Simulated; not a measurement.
# CdCl2, PBE: a self-consistent calculation at fixed positions

Program: an electronic-structure code (development build), plane waves with its own PAW datasets. The cell matches entry 1011332 of the Crystallography Open Database, at 0.993 times its volume per atom.

## Input

Lengths are in Å, energies in eV and positions fractional. Keys for the starting density, mixing and convergence are left out.

```yaml
crystal:
  lattice:
    - [1.189044, -3.656249, 0.0]
    - [0.0, 2.021466, -3.270424]
    - [6.215905, 0.0, 0.0]
  atoms:
    - { symbol: Cd, position: [0.0, 0.0, 0.0] }
    - { symbol: Cl, position: [0.5, 0.75, 0.75] }
    - { symbol: Cl, position: [0.5, 0.25, 0.25] }
kpoints:
  mp_grid: { grid: [6, 6, 3], shift: [0.5, 0.0, 0.0] }
magnetization:
  spin_polarized: false
scf:
  occupations: { method: fermi_dirac, width: 0.0373 }
  lower_state_search: "off"
hamiltonian:
  pseudopotentials: { kind: paw }
  xc: pbe
basis:
  ecutwfc: 420
```

## Result

- Free energy: -10416.7141 eV per cell, -3472.2380 eV per atom (its zero depends on the PAW datasets)
- Energy extrapolated to zero smearing: -10416.7141 eV per cell
- Valence electrons: 34
- k-points at the start of the run: 33
- Spin: not polarised

Electrons near each atom are the smooth valence density's integral over a sphere (radii in Å: Cd 1.40, Cl 1.28). The spheres may overlap, only waves up to 11 Å⁻¹ are summed, and the values aren't ionic charges.

| Atom | Electrons |
|---|---|
| Cd 1 | 18.58 |
| Cl 2 | 6.21 |
| Cl 3 | 6.21 |

Long-wave Fourier components of the smooth valence density, as its integral over the cell times exp(-iG·r), in electrons:

| h k l | d, Å | Re | Im |
|---|---|---|---|
| 0 0 1 | 5.806 | 17.5 | 0.00 |
| 0 1 0 | 3.270 | 14.1 | 0.00 |
| 1 0 1 | 3.270 | 14.1 | 0.00 |
| 1 -1 0 | 3.270 | 14.1 | 0.00 |
| 1 -1 1 | 3.110 | 6.35 | 0.00 |
| 0 1 1 | 3.110 | 6.35 | 0.00 |
| 1 0 0 | 3.110 | 6.35 | 0.00 |
| 0 0 2 | 2.903 | 6.52 | 0.00 |
| 1 0 2 | 2.645 | 18.0 | 0.00 |
| 0 1 -1 | 2.645 | 18.0 | 0.00 |
| 1 -1 -1 | 2.645 | 18.0 | 0.00 |
| 1 -1 2 | 2.407 | 11.2 | 0.00 |
| 0 1 2 | 2.407 | 11.2 | 0.00 |
| 1 0 -1 | 2.407 | 11.2 | 0.00 |

This state isn't known to be the ground state.
